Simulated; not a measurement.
# Re2B4N4, PBE: a self-consistent calculation at fixed positions

Program: an electronic-structure code (development build), plane waves with its own PAW datasets. The cell is a known structure type with other elements put in, then strained and with its atoms displaced. It was generated, and needn't be a real material.

## Input

Lengths are in Å, energies in eV and positions fractional. Keys for the starting density, mixing and convergence are left out.

```yaml
crystal:
  lattice:
    - [5.267747, 0.019461, 0.026795]
    - [0.019461, 5.413574, 0.009066]
    - [0.014634, 0.004951, 2.975534]
  atoms:
    - { symbol: Re, position: [0.001837, 0.99995, 0.996008] }
    - { symbol: Re, position: [0.502425, 0.506044, 0.036041] }
    - { symbol: B, position: [0.382989, 0.888626, 0.997934] }
    - { symbol: B, position: [0.107199, 0.389548, 0.960613] }
    - { symbol: B, position: [0.607321, 0.121889, 0.983927] }
    - { symbol: B, position: [0.880173, 0.623642, 0.990734] }
    - { symbol: "N", position: [0.169909, 0.677557, 0.508242] }
    - { symbol: "N", position: [0.325461, 0.182479, 0.512437] }
    - { symbol: "N", position: [0.820255, 0.306608, 0.48178] }
    - { symbol: "N", position: [0.68998, 0.815507, 0.465176] }
kpoints:
  mp_grid: { grid: [4, 4, 6], shift: [0.0, 0.0, 0.5] }
magnetization:
  spin_polarized: false
scf:
  occupations: { method: fermi_dirac }
  lower_state_search: "off"
hamiltonian:
  pseudopotentials: { kind: paw }
  xc: pbe
basis:
  ecutwfc: 420
```

## Result

- Free energy: -23877.9189 eV per cell, -2387.7919 eV per atom (its zero depends on the PAW datasets)
- Energy extrapolated to zero smearing: -23877.8271 eV per cell
- Valence electrons: 62
- k-points at the start of the run: 48
- Spin: not polarised

Electrons near each atom are the smooth valence density's integral over a sphere (radii in Å: Re 1.40, B 1.15, N 1.02). The spheres may overlap, only waves up to 11 Å⁻¹ are summed, and the values aren't ionic charges.

| Atom | Electrons |
|---|---|
| Re 1 | 13.98 |
| Re 2 | 13.95 |
| B 3 | 3.04 |
| B 4 | 2.95 |
| B 5 | 3.00 |
| B 6 | 3.11 |
| N 7 | 4.60 |
| N 8 | 4.60 |
| N 9 | 4.61 |
| N 10 | 4.63 |

Long-wave Fourier components of the smooth valence density, as its integral over the cell times exp(-iG·r), in electrons:

| h k l | d, Å | Re | Im |
|---|---|---|---|
| 0 1 0 | 5.413 | 0.12 | 0.36 |
| 1 0 0 | 5.267 | 0.33 | 0.39 |
| 1 1 0 | 3.789 | 13.2 | 0.03 |
| 1 -1 0 | 3.762 | 13.4 | -0.30 |
| 0 0 1 | 2.975 | 8.52 | -1.75 |
| 0 2 0 | 2.707 | 6.97 | -1.02 |
| 2 0 0 | 2.634 | 7.52 | -0.15 |
| 0 1 1 | 2.611 | 0.71 | 1.95 |
| 0 1 -1 | 2.604 | -0.39 | -1.01 |
| 1 0 1 | 2.602 | 1.12 | 1.83 |
| 1 0 -1 | 2.580 | -1.35 | -1.99 |
| 1 2 0 | 2.415 | -4.98 | -0.16 |
| 1 -2 0 | 2.400 | 4.66 | -1.07 |
| 2 1 0 | 2.375 | 5.14 | 0.51 |

This state isn't known to be the ground state.
